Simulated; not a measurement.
# FeMo2Se4, r2SCAN: a self-consistent calculation at fixed positions

Program: an electronic-structure code (development build), plane waves with its own PAW datasets. The cell is a known structure type with other elements put in, at an estimated volume. It was generated, and needn't be a real material.

## Input

Lengths are in Å, energies in eV and positions fractional. Keys for the starting density, mixing and convergence are left out.

```yaml
crystal:
  lattice:
    - [0.0, 3.58937, 0.0]
    - [6.216909, 0.0, 0.0]
    - [-3.097562, 1.794685, -6.23883]
  atoms:
    - { symbol: Fe, position: [0.0, 0.0, 0.0] }
    - { symbol: Mo, position: [0.25, 0.75, 0.5] }
    - { symbol: Mo, position: [0.75, 0.25, 0.5] }
    - { symbol: Se, position: [0.375, 0.95833, 0.25] }
    - { symbol: Se, position: [0.625, 0.04167, 0.75] }
    - { symbol: Se, position: [0.875, 0.45833, 0.25] }
    - { symbol: Se, position: [0.125, 0.54167, 0.75] }
kpoints:
  mp_grid: { grid: [5, 3, 3], shift: [0.0, 0.0, 0.0] }
magnetization:
  spin_polarized: false
scf:
  occupations: { method: fermi_dirac }
  lower_state_search: "off"
hamiltonian:
  pseudopotentials: { kind: paw }
  xc: r2scan
basis:
  ecutwfc: 500
```

## Result

- Free energy: -36334.2385 eV per cell, -5190.6055 eV per atom (its zero depends on the PAW datasets)
- Energy extrapolated to zero smearing: -36334.1171 eV per cell
- Valence electrons: 108
- k-points at the start of the run: 23
- Spin: not polarised

Electrons near each atom are the smooth valence density's integral over a sphere (radii in Å: Fe 1.40, Mo 1.40, Se 1.40). The spheres may overlap, only waves up to 11 Å⁻¹ are summed, and the values aren't ionic charges.

| Atom | Electrons |
|---|---|
| Fe 1 | 15.47 |
| Mo 2 | 12.59 |
| Mo 3 | 12.59 |
| Se 4 | 15.22 |
| Se 5 | 15.22 |
| Se 6 | 15.15 |
| Se 7 | 15.15 |

Long-wave Fourier components of the smooth valence density, as its integral over the cell times exp(-iG·r), in electrons:

| h k l | d, Å | Re | Im |
|---|---|---|---|
| 0 0 1 | 6.239 | -9.22 | 0.00 |
| 0 1 0 | 5.568 | 14.2 | 0.00 |
| 0 1 -1 | 5.561 | 14.3 | 0.00 |
| 0 1 1 | 3.460 | 12.3 | 0.00 |
| 0 1 -2 | 3.454 | 12.2 | 0.00 |
| 1 0 0 | 3.450 | 12.2 | 0.00 |
| 1 0 1 | 3.450 | 12.2 | 0.00 |
| 0 0 2 | 3.119 | -17.0 | 0.00 |
| 1 1 0 | 3.108 | 5.32 | 0.00 |
| 1 -1 1 | 3.108 | 5.32 | 0.00 |
| 0 2 -1 | 3.108 | 5.32 | 0.00 |
| 0 2 0 | 2.784 | 32.6 | 0.00 |
| 1 1 1 | 2.783 | -38.9 | 0.00 |
| 1 -1 0 | 2.783 | -38.9 | 0.00 |

This state isn't known to be the ground state.
